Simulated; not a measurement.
# Si2TbRh2, r2SCAN: a self-consistent calculation at fixed positions

Program: an electronic-structure code (development build), plane waves with its own PAW datasets. The cell matches entry 1538975 of the Crystallography Open Database, at 1.023 times its volume per atom.

## Input

Lengths are in Å, energies in eV and positions fractional. Keys for the starting density, mixing and convergence are left out.

```yaml
crystal:
  lattice:
    - [-2.03057675, 2.03057675, 5.01725239]
    - [2.03057675, -2.03057675, 5.01725239]
    - [2.03057675, 2.03057675, -5.01725239]
  atoms:
    - { symbol: Si, position: [0.375, 0.375, 0.0] }
    - { symbol: Si, position: [0.625, 0.625, 0.0] }
    - { symbol: Tb, position: [0.0, 0.0, 0.0] }
    - { symbol: Rh, position: [0.75, 0.25, 0.5] }
    - { symbol: Rh, position: [0.25, 0.75, 0.5] }
kpoints:
  mp_grid: { grid: [5, 5, 6], shift: [0.5, 0.5, 0.5] }
magnetization:
  spin_polarized: true
scf:
  occupations: { method: fermi_dirac }
hamiltonian:
  pseudopotentials: { kind: paw }
  xc: r2scan
basis:
  ecutwfc: 500
```

## Result

- Free energy: -24071.5062 eV per cell, -4814.3012 eV per atom (its zero depends on the PAW datasets)
- Energy extrapolated to zero smearing: -24071.4602 eV per cell
- Valence electrons: 61
- k-points at the start of the run: 75 (the crystal's symmetry wasn't imposed)
- Spin: collinear
- Total spin moment of the cell: about 6.1 μB

Electrons near each atom are the smooth valence density's integral over a sphere (radii in Å: Si 1.40, Tb 1.40, Rh 1.40). The spheres may overlap, only waves up to 11 Å⁻¹ are summed, and the values aren't ionic charges. The spin moments are the program's own, from other spheres that don't overlap.

| Atom | Electrons | Spin moment, μB |
|---|---|---|
| Si 1 | 3.89 | -0.01 |
| Si 2 | 3.89 | -0.01 |
| Tb 3 | 16.69 | 6.01 |
| Rh 4 | 16.62 | 0.01 |
| Rh 5 | 16.62 | 0.01 |

Long-wave Fourier components of the smooth valence density, as its integral over the cell times exp(-iG·r), in electrons:

| h k l | d, Å | Re | Im |
|---|---|---|---|
| 1 1 -1 | 5.017 | -13.2 | 0.00 |
| 0 1 0 | 3.764 | 10.8 | 0.00 |
| 0 1 -1 | 3.764 | 10.9 | 0.00 |
| 1 0 0 | 3.764 | 10.8 | 0.00 |
| 1 0 -1 | 3.764 | 10.8 | 0.00 |
| 0 0 1 | 2.872 | -7.76 | 0.00 |
| 1 -1 0 | 2.872 | -7.76 | 0.00 |
| 1 2 -2 | 2.582 | 11.0 | 0.00 |
| 1 2 -1 | 2.582 | 11.0 | 0.00 |
| 2 1 -1 | 2.582 | 11.0 | 0.00 |
| 2 1 -2 | 2.582 | 11.0 | 0.00 |
| 2 2 -2 | 2.509 | 26.6 | 0.00 |
| 0 2 -1 | 2.492 | 27.6 | 0.00 |
| 1 1 0 | 2.492 | 27.6 | 0.00 |

This state isn't known to be the ground state. An open f shell has many self-consistent states, and a run often ends in a higher one.
